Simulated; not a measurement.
# Ba3MgTa2O9, PBE: a self-consistent calculation at fixed positions

Program: an electronic-structure code (development build), plane waves with its own PAW datasets. The cell is a slab in vacuum. It was generated, and needn't be a real material.

## Input

Lengths are in Å, energies in eV and positions fractional. Keys for the starting density, mixing and convergence are left out.

```yaml
crystal:
  lattice:
    - [9.265793, 0.0, 0.0]
    - [-1.835437, -5.552039, 0.0]
    - [0.0, 0.0, 12.625219]
  atoms:
    - { symbol: Ba, position: [0.45927, 0.185022, 0.141362] }
    - { symbol: Ba, position: [0.937595, 0.456421, 0.251682] }
    - { symbol: Ba, position: [0.021384, 0.976145, 0.028434] }
    - { symbol: Mg, position: [0.683962, 0.812285, 0.196175] }
    - { symbol: Ta, position: [0.140618, 0.994411, 0.300165] }
    - { symbol: Ta, position: [0.259728, 0.569764, 0.086277] }
    - { symbol: O, position: [0.026688, 0.470608, 0.031205] }
    - { symbol: O, position: [0.195638, 0.798413, 0.183489] }
    - { symbol: O, position: [0.208775, 0.315564, 0.1793] }
    - { symbol: O, position: [0.933708, 0.92282, 0.242297] }
    - { symbol: O, position: [0.748932, 0.583154, 0.056829] }
    - { symbol: O, position: [0.747921, 0.112366, 0.07593] }
    - { symbol: O, position: [0.625008, 0.04587, 0.304914] }
    - { symbol: O, position: [0.467627, 0.674377, 0.132979] }
    - { symbol: O, position: [0.633874, 0.500355, 0.298462] }
kpoints:
  mp_grid: { grid: [2, 3, 1], shift: [0.5, 0.0, 0.0] }
magnetization:
  spin_polarized: false
scf:
  occupations: { method: gaussian, width: 0.1838 }
  lower_state_search: "off"
hamiltonian:
  pseudopotentials: { kind: paw }
  xc: pbe
basis:
  ecutwfc: 420
```

## Result

- Free energy: -44739.7734 eV per cell, -2982.6516 eV per atom (its zero depends on the PAW datasets)
- Energy extrapolated to zero smearing: -44739.6105 eV per cell
- Valence electrons: 120
- k-points at the start of the run: 3
- Spin: not polarised

Electrons near each atom are the smooth valence density's integral over a sphere (radii in Å: Ba 1.40, Mg 1.40, Ta 1.40, O 0.95). The spheres may overlap, only waves up to 11 Å⁻¹ are summed, and the values aren't ionic charges.

| Atom | Electrons |
|---|---|
| Ba 1 | 7.37 |
| Ba 2 | 7.35 |
| Ba 3 | 7.34 |
| Mg 4 | 9.19 |
| Ta 5 | 11.13 |
| Ta 6 | 11.71 |
| O 7 | 5.49 |
| O 8 | 5.71 |
| O 9 | 5.74 |
| O 10 | 5.60 |
| O 11 | 5.32 |
| O 12 | 5.35 |
| O 13 | 5.34 |
| O 14 | 5.66 |
| O 15 | 5.36 |

Long-wave Fourier components of the smooth valence density, as its integral over the cell times exp(-iG·r), in electrons:

| h k l | d, Å | Re | Im |
|---|---|---|---|
| 0 0 1 | 12.625 | 46.8 | -83.7 |
| 1 0 0 | 8.797 | 11.4 | -2.14 |
| 1 0 1 | 7.218 | 4.33 | -7.76 |
| 1 0 -1 | 7.218 | 5.72 | -1.30 |
| 0 0 2 | 6.313 | -22.2 | -37.2 |
| 0 1 0 | 5.552 | 2.28 | 9.93 |
| 1 -1 0 | 5.546 | 6.57 | 3.08 |
| 1 0 2 | 5.129 | -4.30 | 3.59 |
| 1 0 -2 | 5.129 | 10.8 | -8.33 |
| 0 1 1 | 5.082 | -1.81 | -0.71 |
| 0 1 -1 | 5.082 | -17.5 | 11.4 |
| 1 -1 1 | 5.078 | -1.55 | 4.60 |
| 1 -1 -1 | 5.078 | -1.23 | 18.5 |
| 2 0 0 | 4.399 | -7.88 | -21.4 |

This state isn't known to be the ground state.
